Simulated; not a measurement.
# SmAl6C3H3, LDA: a self-consistent calculation at fixed positions

Program: an electronic-structure code (development build), plane waves with its own PAW datasets. The cell is a known structure type with other elements put in, at an estimated volume. It was generated, and needn't be a real material.

## Input

Lengths are in Å, energies in eV and positions fractional. Keys for the starting density, mixing and convergence are left out.

```yaml
crystal:
  lattice:
    - [5.757934, 3.324339, 1.464104]
    - [-5.757934, 3.324339, 1.464104]
    - [0.0, -6.648689, 1.464104]
  atoms:
    - { symbol: Sm, position: [0.8458, 0.8457, 0.8458] }
    - { symbol: Al, position: [0.9631, 0.5658, 0.9631] }
    - { symbol: Al, position: [0.9631, 0.9631, 0.5658] }
    - { symbol: Al, position: [0.5658, 0.9631, 0.9631] }
    - { symbol: Al, position: [0.2575, 0.514, 0.2575] }
    - { symbol: Al, position: [0.2575, 0.2575, 0.514] }
    - { symbol: Al, position: [0.514, 0.2575, 0.2575] }
    - { symbol: C, position: [0.2319, 0.6942, 0.2319] }
    - { symbol: C, position: [0.2319, 0.2319, 0.6942] }
    - { symbol: C, position: [0.6942, 0.2319, 0.2319] }
    - { symbol: H, position: [0.468779, 0.984352, 0.468779] }
    - { symbol: H, position: [0.468779, 0.468779, 0.984351] }
    - { symbol: H, position: [0.984352, 0.468779, 0.468779] }
kpoints:
  mp_grid: { grid: [5, 5, 5], shift: [0.5, 0.5, 0.5] }
magnetization:
  spin_polarized: false
scf:
  occupations: { method: cold, width: 0.0213 }
  lower_state_search: "off"
hamiltonian:
  pseudopotentials: { kind: paw }
  xc: lda
basis:
  ecutwfc: 420
```

## Result

- Free energy: -11854.5773 eV per cell, -911.8906 eV per atom (its zero depends on the PAW datasets)
- Energy extrapolated to zero smearing: -11854.5751 eV per cell
- Valence electrons: 49
- k-points at the start of the run: 39
- Spin: not polarised

Electrons near each atom are the smooth valence density's integral over a sphere (radii in Å: Sm 1.40, Al 1.40, C 1.06, H 0.66). The spheres may overlap, only waves up to 11 Å⁻¹ are summed, and the values aren't ionic charges.

| Atom | Electrons |
|---|---|
| Sm 1 | 14.34 |
| Al 2 | 3.76 |
| Al 3 | 3.76 |
| Al 4 | 3.76 |
| Al 5 | 3.75 |
| Al 6 | 3.75 |
| Al 7 | 3.75 |
| C 8 | 4.73 |
| C 9 | 4.73 |
| C 10 | 4.73 |
| H 11 | 0.73 |
| H 12 | 0.73 |
| H 13 | 0.73 |

Long-wave Fourier components of the smooth valence density, as its integral over the cell times exp(-iG·r), in electrons:

| h k l | d, Å | Re | Im |
|---|---|---|---|
| 0 1 -1 | 5.758 | 9.66 | 0.01 |
| 1 -1 0 | 5.758 | 9.66 | -0.01 |
| 1 0 -1 | 5.758 | 9.66 | 0.00 |
| 0 0 1 | 4.020 | 5.06 | 4.12 |
| 1 0 0 | 4.020 | 5.06 | 4.12 |
| 0 1 0 | 4.020 | 5.05 | 4.12 |
| 1 -2 1 | 3.324 | 4.20 | -2.34 |
| 1 1 -2 | 3.324 | 4.20 | -2.32 |
| 2 -1 -1 | 3.324 | 4.20 | 2.32 |
| 1 -1 1 | 3.296 | 2.99 | 16.9 |
| 1 -1 -1 | 3.296 | 2.98 | -16.9 |
| 1 1 -1 | 3.296 | 2.98 | 16.9 |
| 0 2 -2 | 2.879 | 17.4 | 0.01 |
| 2 -2 0 | 2.879 | 17.4 | -0.01 |

This state isn't known to be the ground state.
